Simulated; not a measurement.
# SeCa3Cl3, r2SCAN: a self-consistent calculation at fixed positions

Program: an electronic-structure code (development build), plane waves with its own PAW datasets. The cell is a known structure type with other elements put in, at an estimated volume. It was generated, and needn't be a real material.

## Input

Lengths are in Å, energies in eV and positions fractional. Keys for the starting density, mixing and convergence are left out.

```yaml
crystal:
  lattice:
    - [5.704186, 0.0, 0.0]
    - [0.0, 5.704186, 0.0]
    - [0.0, 0.0, 5.704186]
  atoms:
    - { symbol: Se, position: [0.0, 0.0, 0.0] }
    - { symbol: Ca, position: [0.5, 0.0, 0.0] }
    - { symbol: Ca, position: [0.0, 0.5, 0.0] }
    - { symbol: Ca, position: [0.0, 0.0, 0.5] }
    - { symbol: Cl, position: [0.0, 0.5, 0.5] }
    - { symbol: Cl, position: [0.5, 0.0, 0.5] }
    - { symbol: Cl, position: [0.5, 0.5, 0.0] }
kpoints:
  mp_grid: { grid: [3, 3, 3], shift: [0.5, 0.5, 0.5] }
magnetization:
  spin_polarized: false
scf:
  occupations: { method: fermi_dirac, width: 0.0557 }
  lower_state_search: "off"
hamiltonian:
  pseudopotentials: { kind: paw }
  xc: r2scan
basis:
  ecutwfc: 500
```

## Result

- Free energy: -14209.9213 eV per cell, -2029.9888 eV per atom (its zero depends on the PAW datasets)
- Energy extrapolated to zero smearing: -14209.8839 eV per cell
- Valence electrons: 67
- k-points at the start of the run: 4
- Spin: not polarised

Electrons near each atom are the smooth valence density's integral over a sphere (radii in Å: Se 1.40, Ca 1.40, Cl 1.28). The spheres may overlap, only waves up to 11 Å⁻¹ are summed, and the values aren't ionic charges.

| Atom | Electrons |
|---|---|
| Se 1 | 15.25 |
| Ca 2 | 8.43 |
| Ca 3 | 8.43 |
| Ca 4 | 8.43 |
| Cl 5 | 6.26 |
| Cl 6 | 6.26 |
| Cl 7 | 6.26 |

Long-wave Fourier components of the smooth valence density, as its integral over the cell times exp(-iG·r), in electrons:

| h k l | d, Å | Re | Im |
|---|---|---|---|
| 0 0 1 | 5.704 | 16.5 | 0.00 |
| 0 1 0 | 5.704 | 16.5 | 0.00 |
| 1 0 0 | 5.704 | 16.5 | 0.00 |
| 0 1 1 | 4.034 | 1.27 | 0.00 |
| 0 1 -1 | 4.034 | 1.27 | 0.00 |
| 1 0 1 | 4.034 | 1.27 | 0.00 |
| 1 0 -1 | 4.034 | 1.27 | 0.00 |
| 1 1 0 | 4.034 | 1.27 | 0.00 |
| 1 -1 0 | 4.034 | 1.27 | 0.00 |
| 1 1 1 | 3.293 | 5.49 | 0.00 |
| 1 1 -1 | 3.293 | 5.49 | 0.00 |
| 1 -1 1 | 3.293 | 5.49 | 0.00 |
| 1 -1 -1 | 3.293 | 5.49 | 0.00 |
| 0 0 2 | 2.852 | 36.6 | 0.00 |

This state isn't known to be the ground state.
